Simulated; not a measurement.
# Sb2Be2Na2, r2SCAN: a self-consistent calculation at fixed positions

Program: an electronic-structure code (development build), plane waves with its own PAW datasets. The cell is strained, with displaced atoms. It was generated, and needn't be a real material.

## Input

Lengths are in Å, energies in eV and positions fractional. Keys for the starting density, mixing and convergence are left out.

```yaml
crystal:
  lattice:
    - [4.098704, 0.153167, -0.043838]
    - [-1.916705, 3.718198, 0.105392]
    - [-0.098593, 0.216776, 9.108502]
  atoms:
    - { symbol: Sb, position: [0.334084, 0.669787, 0.249406] }
    - { symbol: Sb, position: [0.66773, 0.332162, 0.75304] }
    - { symbol: Be, position: [0.308633, 0.657115, 0.747315] }
    - { symbol: Be, position: [0.673097, 0.326232, 0.255132] }
    - { symbol: Na, position: [0.005417, 0.00931, 0.996636] }
    - { symbol: Na, position: [0.992168, 0.00302, 0.497332] }
kpoints:
  mp_grid: { grid: [5, 5, 2], shift: [0.0, 0.0, 0.0] }
magnetization:
  spin_polarized: false
scf:
  occupations: { method: fermi_dirac, width: 0.0158 }
  lower_state_search: "off"
hamiltonian:
  pseudopotentials: { kind: paw }
  xc: r2scan
basis:
  ecutwfc: 500
```

## Result

- Free energy: -16163.6198 eV per cell, -2693.9366 eV per atom (its zero depends on the PAW datasets)
- Energy extrapolated to zero smearing: -16163.6198 eV per cell
- Valence electrons: 52
- k-points at the start of the run: 26
- Spin: not polarised

Electrons near each atom are the smooth valence density's integral over a sphere (radii in Å: Sb 1.40, Be 1.31, Na 1.40). The spheres may overlap, only waves up to 11 Å⁻¹ are summed, and the values aren't ionic charges.

| Atom | Electrons |
|---|---|
| Sb 1 | 13.30 |
| Sb 2 | 13.30 |
| Be 3 | 1.72 |
| Be 4 | 1.71 |
| Na 5 | 8.22 |
| Na 6 | 8.21 |

Long-wave Fourier components of the smooth valence density, as the integral over the cell of the density times exp(-iG·r), in electrons:

| h k l | d, Å | Re | Im |
|---|---|---|---|
| 0 0 1 | 9.100 | 0.24 | 0.04 |
| 0 0 2 | 4.550 | -10.5 | 0.98 |
| 0 1 0 | 3.784 | 3.11 | -0.54 |
| 1 0 0 | 3.713 | 3.14 | 0.13 |
| 0 1 1 | 3.554 | 16.4 | -0.55 |
| 1 -1 0 | 3.493 | 2.94 | 0.65 |
| 1 0 1 | 3.440 | -16.1 | -0.25 |
| 0 1 -1 | 3.437 | -16.2 | -0.26 |
| 1 0 -1 | 3.437 | 15.8 | -0.67 |
| 1 -1 -1 | 3.308 | -15.6 | -0.45 |
| 1 -1 1 | 3.216 | 15.1 | -0.39 |
| 0 0 3 | 3.033 | -0.53 | 0.10 |
| 0 1 2 | 2.979 | 22.8 | -0.18 |
| 1 0 2 | 2.879 | 21.6 | 0.43 |

This state isn't known to be the ground state.
